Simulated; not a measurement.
# Cr2Cl4, LDA +U: a self-consistent calculation at fixed positions

Program: an electronic-structure code (development build), plane waves with its own PAW datasets. The cell is a known structure type with other elements put in, at an estimated volume. It was generated, and needn't be a real material.

## Input

Lengths are in Å, energies in eV and positions fractional. Keys for the starting density, mixing and convergence are left out.

```yaml
crystal:
  lattice:
    - [6.02657681, 0.0, 0.0]
    - [0.0, 6.02657681, 0.0]
    - [0.0, 0.0, 3.96158037]
  atoms:
    - { symbol: Cr, position: [0.0, 0.0, 0.0], spin: 4.0 }
    - { symbol: Cr, position: [0.5, 0.5, 0.5], spin: 4.0 }
    - { symbol: Cl, position: [0.304, 0.304, 0.0] }
    - { symbol: Cl, position: [0.696, 0.696, 0.0] }
    - { symbol: Cl, position: [0.804, 0.196, 0.5] }
    - { symbol: Cl, position: [0.196, 0.804, 0.5] }
kpoints:
  mp_grid: { grid: [3, 3, 5], shift: [0.5, 0.5, 0.0] }
magnetization:
  spin_polarized: true
scf:
  occupations: { method: fermi_dirac, width: 0.0904 }
hamiltonian:
  pseudopotentials: { kind: paw }
  xc: lda
  hubbard:
    projectors: all-electron-ortho-atomic
    sites: [{ species: Cr, l: d, u_eff: 5.3 }]
basis:
  ecutwfc: 420
```

## Result

- Free energy: -10822.4940 eV per cell, -1803.7490 eV per atom (its zero depends on the PAW datasets)
- Energy extrapolated to zero smearing: -10822.4936 eV per cell
- Valence electrons: 56
- k-points at the start of the run: 9
- Spin: collinear
- Total spin moment of the cell: about 8.0 μB

Electrons near each atom are the smooth valence density's integral over a sphere (radii in Å: Cr 1.40, Cl 1.28). The spheres may overlap, only waves up to 11 Å⁻¹ are summed, and the values aren't ionic charges. The spin moments are the program's own, from other spheres that don't overlap.

| Atom | Electrons | Spin moment, μB |
|---|---|---|
| Cr 1 | 12.74 | 3.63 |
| Cr 2 | 12.74 | 3.63 |
| Cl 3 | 6.20 | -0.04 |
| Cl 4 | 6.20 | -0.04 |
| Cl 5 | 6.20 | -0.04 |
| Cl 6 | 6.20 | -0.04 |

Long-wave Fourier components of the smooth valence density, as the integral over the cell of the density times exp(-iG·r), in electrons:

| h k l | d, Å | Re | Im |
|---|---|---|---|
| 1 1 0 | 4.261 | 24.1 | 0.00 |
| 1 -1 0 | 4.261 | 24.1 | 0.00 |
| 0 1 1 | 3.310 | 14.3 | 0.00 |
| 0 1 -1 | 3.310 | 14.3 | 0.00 |
| 1 0 1 | 3.310 | 14.3 | 0.00 |
| 1 0 -1 | 3.310 | 14.3 | 0.00 |
| 0 2 0 | 3.013 | 7.80 | 0.00 |
| 2 0 0 | 3.013 | 7.80 | 0.00 |
| 1 1 1 | 2.901 | -11.9 | 0.00 |
| 1 1 -1 | 2.901 | -11.9 | 0.00 |
| 1 -1 1 | 2.901 | 11.9 | 0.00 |
| 1 -1 -1 | 2.901 | 11.9 | 0.00 |
| 1 2 0 | 2.695 | 6.90 | 0.00 |
| 1 -2 0 | 2.695 | -6.90 | 0.00 |

This state isn't known to be the ground state.
